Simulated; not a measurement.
# Br2Bi4O8Yb2, r2SCAN: a self-consistent calculation at fixed positions

Program: an electronic-structure code (development build), plane waves with its own PAW datasets. The cell is a slab in vacuum. It was generated, and needn't be a real material.

## Input

Lengths are in Å, energies in eV and positions fractional. Keys for the starting density, mixing and convergence are left out.

```yaml
crystal:
  lattice:
    - [3.897854, 0.0, 0.0]
    - [0.110593, 9.851795, 0.0]
    - [0.0, 0.0, 23.44957431]
  atoms:
    - { symbol: Br, position: [0.036748, 0.492754, 0.36247993] }
    - { symbol: Br, position: [0.028522, 0.332378, 0.51152845] }
    - { symbol: Bi, position: [0.575809, 0.612889, 0.47501157] }
    - { symbol: Bi, position: [0.54946, 0.464163, 0.61661712] }
    - { symbol: Bi, position: [0.497121, 0.226432, 0.40200198] }
    - { symbol: Bi, position: [0.514806, 0.071938, 0.55409315] }
    - { symbol: O, position: [0.997457, 0.717883, 0.49691403] }
    - { symbol: O, position: [0.074368, 0.560869, 0.63752007] }
    - { symbol: O, position: [0.467955, 0.779037, 0.41741849] }
    - { symbol: O, position: [0.563463, 0.647708, 0.56524512] }
    - { symbol: O, position: [0.99694, 0.124275, 0.37833206] }
    - { symbol: O, position: [0.061041, 0.978485, 0.53807693] }
    - { symbol: O, position: [0.558588, 0.038463, 0.45900452] }
    - { symbol: O, position: [0.567996, 0.904525, 0.61355613] }
    - { symbol: Yb, position: [0.042802, 0.916578, 0.43882203] }
    - { symbol: Yb, position: [0.044546, 0.756286, 0.5944806] }
kpoints:
  mp_grid: { grid: [5, 2, 1], shift: [0.5, 0.5, 0.0] }
magnetization:
  spin_polarized: false
scf:
  occupations: { method: fermi_dirac }
  lower_state_search: standard
hamiltonian:
  pseudopotentials: { kind: paw }
  xc: r2scan
efield:
  axis: 3
  dipole_correction: true
basis:
  ecutwfc: 500
```

## Result

- Free energy: -87394.9879 eV per cell, -5462.1867 eV per atom (its zero depends on the PAW datasets)
- Energy extrapolated to zero smearing: -87394.7433 eV per cell
- Valence electrons: 170
- k-points at the start of the run: 5
- Spin: not polarised

Electrons near each atom are the smooth valence density's integral over a sphere (radii in Å: Br 1.40, Bi 1.40, O 0.95, Yb 1.40). The spheres may overlap, only waves up to 11 Å⁻¹ are summed, and the values aren't ionic charges.

| Atom | Electrons |
|---|---|
| Br 1 | 6.00 |
| Br 2 | 6.09 |
| Bi 3 | 12.89 |
| Bi 4 | 12.69 |
| Bi 5 | 12.55 |
| Bi 6 | 12.86 |
| O 7 | 5.76 |
| O 8 | 5.70 |
| O 9 | 5.62 |
| O 10 | 5.76 |
| O 11 | 5.59 |
| O 12 | 5.74 |
| O 13 | 5.69 |
| O 14 | 5.61 |
| Yb 15 | 21.95 |
| Yb 16 | 22.02 |

Long-wave Fourier components of the smooth valence density, as its integral over the cell times exp(-iG·r), in electrons:

| h k l | d, Å | Re | Im |
|---|---|---|---|
| 0 0 1 | 23.450 | -146 | 7.02 |
| 0 0 2 | 11.725 | 85.1 | -9.61 |
| 0 1 0 | 9.852 | 13.1 | 31.8 |
| 0 1 1 | 9.083 | -32.4 | -41.2 |
| 0 1 -1 | 9.083 | 1.15 | -16.8 |
| 0 0 3 | 7.816 | -16.9 | 5.55 |
| 0 1 2 | 7.543 | 43.9 | 40.1 |
| 0 1 -2 | 7.543 | -4.37 | 2.35 |
| 0 1 3 | 6.123 | -36.7 | -27.7 |
| 0 1 -3 | 6.123 | -0.64 | 7.15 |
| 0 0 4 | 5.862 | -31.2 | 3.93 |
| 0 1 4 | 5.038 | 9.68 | 8.19 |
| 0 1 -4 | 5.038 | 6.92 | -10.4 |
| 0 2 0 | 4.926 | 5.15 | -5.19 |

This state isn't known to be the ground state.
